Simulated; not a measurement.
# Cs2P6Zn8, a composed functional: a self-consistent calculation at fixed positions

Program: an electronic-structure code (development build), plane waves with its own PAW datasets. The cell is a slab in vacuum. It was generated, and needn't be a real material.

## Input

Lengths are in Å, energies in eV and positions fractional. Keys for the starting density, mixing and convergence are left out.

```yaml
crystal:
  lattice:
    - [5.649884, 0.0, 0.0]
    - [2.912473, -10.671999, 0.0]
    - [0.0, 0.0, 12.969814]
  atoms:
    - { symbol: Cs, position: [0.170452, 0.540184, 0.073701] }
    - { symbol: Cs, position: [0.665012, 0.601035, 0.283765] }
    - { symbol: P, position: [0.766991, 0.329552, 0.119976] }
    - { symbol: P, position: [0.261969, 0.398588, 0.338149] }
    - { symbol: P, position: [0.572091, 0.737425, 0.04868] }
    - { symbol: P, position: [0.995873, 0.798456, 0.234229] }
    - { symbol: P, position: [0.432078, 0.04726, 0.192439] }
    - { symbol: P, position: [0.844406, 0.127191, 0.40434] }
    - { symbol: Zn, position: [0.098053, 0.16079, 0.037262] }
    - { symbol: Zn, position: [0.567635, 0.243868, 0.255928] }
    - { symbol: Zn, position: [0.601302, 0.155933, 0.047304] }
    - { symbol: Zn, position: [0.039181, 0.246636, 0.250974] }
    - { symbol: Zn, position: [0.238944, 0.867849, 0.106132] }
    - { symbol: Zn, position: [0.69393, 0.950966, 0.311715] }
    - { symbol: Zn, position: [0.750504, 0.902244, 0.108949] }
    - { symbol: Zn, position: [0.20419, 0.961349, 0.318926] }
kpoints:
  mp_grid: { grid: [4, 2, 1], shift: [0.5, 0.5, 0.0] }
magnetization:
  spin_polarized: false
scf:
  occupations: { method: fermi_dirac }
  lower_state_search: "off"
hamiltonian:
  pseudopotentials: { kind: paw }
  xc: { exchange: { slater: 0.13, pbe: 0.87 }, correlation: pbesol }
basis:
  ecutwfc: 420
```

## Result

- Free energy: -42299.9040 eV per cell, -2643.7440 eV per atom (its zero depends on the PAW datasets)
- Energy extrapolated to zero smearing: -42299.7359 eV per cell
- Valence electrons: 144
- k-points at the start of the run: 4
- Spin: not polarised

Electrons near each atom are the smooth valence density's integral over a sphere (radii in Å: Cs 1.40, P 1.39, Zn 1.40). The spheres may overlap, only waves up to 11 Å⁻¹ are summed, and the values aren't ionic charges.

| Atom | Electrons |
|---|---|
| Cs 1 | 6.69 |
| Cs 2 | 6.69 |
| P 3 | 4.46 |
| P 4 | 4.17 |
| P 5 | 4.39 |
| P 6 | 4.60 |
| P 7 | 4.70 |
| P 8 | 4.14 |
| Zn 9 | 10.98 |
| Zn 10 | 11.39 |
| Zn 11 | 11.05 |
| Zn 12 | 11.23 |
| Zn 13 | 11.41 |
| Zn 14 | 11.49 |
| Zn 15 | 11.53 |
| Zn 16 | 11.14 |

Long-wave Fourier components of the smooth valence density, as its integral over the cell times exp(-iG·r), in electrons:

| h k l | d, Å | Re | Im |
|---|---|---|---|
| 0 0 1 | 12.970 | 40.4 | -98.1 |
| 0 1 0 | 10.672 | 41.2 | -16.7 |
| 0 1 1 | 8.241 | 0.35 | -29.7 |
| 0 1 -1 | 8.241 | 19.9 | 25.2 |
| 0 0 2 | 6.485 | -19.0 | -20.7 |
| 0 1 2 | 5.542 | 2.42 | -1.74 |
| 0 1 -2 | 5.542 | -6.47 | 7.06 |
| 1 1 0 | 5.473 | 1.16 | 1.97 |
| 1 0 0 | 5.451 | -0.17 | 4.96 |
| 0 2 0 | 5.336 | -6.69 | 4.67 |
| 1 1 1 | 5.042 | -0.18 | 1.01 |
| 1 1 -1 | 5.042 | -3.01 | 1.41 |
| 1 0 1 | 5.025 | 4.28 | -1.26 |
| 1 0 -1 | 5.025 | -5.97 | -3.08 |

This state isn't known to be the ground state.
